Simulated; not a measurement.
# Zn2NaAgS4, a composed functional: a self-consistent calculation at fixed positions

Program: an electronic-structure code (development build), plane waves with its own PAW datasets. The cell is a known structure type with other elements put in, at an estimated volume. It was generated, and needn't be a real material.

## Input

Lengths are in Å, energies in eV and positions fractional. Keys for the starting density, mixing and convergence are left out.

```yaml
crystal:
  lattice:
    - [0.0, 5.436953, 0.0]
    - [5.436953, 0.0, 0.0]
    - [2.718476, 2.718476, -5.367047]
  atoms:
    - { symbol: Zn, position: [0.75, 0.25, 0.5] }
    - { symbol: Zn, position: [0.25, 0.75, 0.5] }
    - { symbol: Na, position: [0.0, 0.0, 0.0] }
    - { symbol: Ag, position: [0.5, 0.5, 0.0] }
    - { symbol: S, position: [0.62745, 0.62745, 0.25288] }
    - { symbol: S, position: [0.37255, 0.88033, 0.74712] }
    - { symbol: S, position: [0.11967, 0.11967, 0.25288] }
    - { symbol: S, position: [0.88033, 0.37255, 0.74712] }
kpoints:
  mp_grid: { grid: [4, 4, 4], shift: [0.0, 0.0, 0.0] }
magnetization:
  spin_polarized: false
scf:
  occupations: { method: methfessel_paxton, width: 0.0102 }
  lower_state_search: "off"
hamiltonian:
  pseudopotentials: { kind: paw }
  xc: { exchange: { b88: 0.64, rpw86: 0.36 }, correlation: lda }
basis:
  ecutwfc: 420
```

## Result

- Free energy: -19619.1906 eV per cell, -2452.3988 eV per atom (its zero depends on the PAW datasets)
- Energy extrapolated to zero smearing: -19619.1905 eV per cell
- Valence electrons: 76
- k-points at the start of the run: 13
- Spin: not polarised

Electrons near each atom are the smooth valence density's integral over a sphere (radii in Å: Zn 1.40, Na 1.40, Ag 1.40, S 1.32). The spheres may overlap, only waves up to 11 Å⁻¹ are summed, and the values aren't ionic charges.

| Atom | Electrons |
|---|---|
| Zn 1 | 11.47 |
| Zn 2 | 11.47 |
| Na 3 | 8.95 |
| Ag 4 | 18.27 |
| S 5 | 5.46 |
| S 6 | 5.46 |
| S 7 | 5.46 |
| S 8 | 5.46 |

Long-wave Fourier components of the smooth valence density, as its integral over the cell times exp(-iG·r), in electrons:

| h k l | d, Å | Re | Im |
|---|---|---|---|
| 0 0 1 | 5.367 | 3.12 | 0.00 |
| 0 1 0 | 4.850 | -7.86 | 0.00 |
| 0 1 1 | 4.850 | -7.86 | 0.00 |
| 1 0 0 | 4.850 | -7.86 | 0.00 |
| 1 0 1 | 4.850 | -7.86 | 0.00 |
| 1 -1 0 | 3.845 | 3.09 | 0.00 |
| 1 1 1 | 3.845 | 3.09 | 0.00 |
| 1 1 2 | 3.125 | 36.9 | 11.5 |
| 1 -1 1 | 3.125 | 36.9 | -11.5 |
| 1 -1 -1 | 3.125 | 36.9 | 11.5 |
| 1 1 0 | 3.125 | 36.9 | -11.5 |
| 0 1 2 | 2.989 | -6.05 | 0.00 |
| 0 1 -1 | 2.989 | -6.05 | 0.00 |
| 1 0 2 | 2.989 | -6.05 | 0.00 |

This state isn't known to be the ground state.
